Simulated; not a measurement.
# C4O4, PBE: a self-consistent calculation at fixed positions

Program: an electronic-structure code (development build), plane waves with its own PAW datasets. The cell is strained, with displaced atoms. It was generated, and needn't be a real material.

## Input

Lengths are in Å, energies in eV and positions fractional. Keys for the starting density, mixing and convergence are left out.

```yaml
crystal:
  lattice:
    - [5.55205061, -0.02968277, -0.00214528]
    - [-0.02968277, 5.58117674, 0.04137632]
    - [-0.00214528, 0.04137632, 5.54182215]
  atoms:
    - { symbol: C, position: [0.95743515, 0.96340854, 0.95798168] }
    - { symbol: C, position: [0.53797713, 0.04324165, 0.459305] }
    - { symbol: C, position: [0.45981675, 0.54498699, 0.04142449] }
    - { symbol: C, position: [0.0453713, 0.45767615, 0.54212388] }
    - { symbol: O, position: [0.06515534, 0.06268656, 0.06073037] }
    - { symbol: O, position: [0.42636874, 0.93018972, 0.56852542] }
    - { symbol: O, position: [0.56622415, 0.42866974, 0.93180529] }
    - { symbol: O, position: [0.93542735, 0.56057053, 0.43386879] }
kpoints:
  mp_grid: { grid: [3, 3, 3], shift: [0.0, 0.5, 0.0] }
magnetization:
  spin_polarized: false
scf:
  occupations: { method: fermi_dirac }
  lower_state_search: "off"
hamiltonian:
  pseudopotentials: { kind: paw }
  xc: pbe
basis:
  ecutwfc: 420
```

## Result

- Free energy: -3263.5075 eV per cell, -407.9384 eV per atom (its zero depends on the PAW datasets)
- Energy extrapolated to zero smearing: -3263.5075 eV per cell
- Valence electrons: 40
- k-points at the start of the run: 14
- Spin: not polarised

Electrons near each atom are the smooth valence density's integral over a sphere (radii in Å: C 1.06, O 0.95). The spheres may overlap, only waves up to 11 Å⁻¹ are summed, and the values aren't ionic charges.

| Atom | Electrons |
|---|---|
| C 1 | 5.58 |
| C 2 | 5.15 |
| C 3 | 5.06 |
| C 4 | 5.36 |
| O 5 | 6.29 |
| O 6 | 6.14 |
| O 7 | 6.10 |
| O 8 | 6.21 |

Long-wave Fourier components of the smooth valence density, as its integral over the cell times exp(-iG·r), in electrons:

| h k l | d, Å | Re | Im |
|---|---|---|---|
| 0 1 0 | 5.580 | 0.05 | -0.19 |
| 1 0 0 | 5.552 | 0.10 | -0.33 |
| 0 0 1 | 5.541 | 0.08 | 0.38 |
| 0 1 1 | 3.962 | 0.48 | -4.15 |
| 1 -1 0 | 3.957 | -0.24 | -4.41 |
| 1 0 -1 | 3.923 | -0.15 | 4.69 |
| 1 0 1 | 3.921 | 0.15 | -3.90 |
| 1 1 0 | 3.915 | 0.38 | -4.55 |
| 0 1 -1 | 3.903 | 0.32 | -4.51 |
| 1 -1 -1 | 3.237 | 22.2 | 0.71 |
| 1 1 1 | 3.213 | 22.2 | 1.37 |
| 1 -1 1 | 3.204 | 22.2 | -0.78 |
| 1 1 -1 | 3.183 | 21.9 | -0.76 |
| 0 2 0 | 2.790 | 17.9 | 0.43 |

This state isn't known to be the ground state.
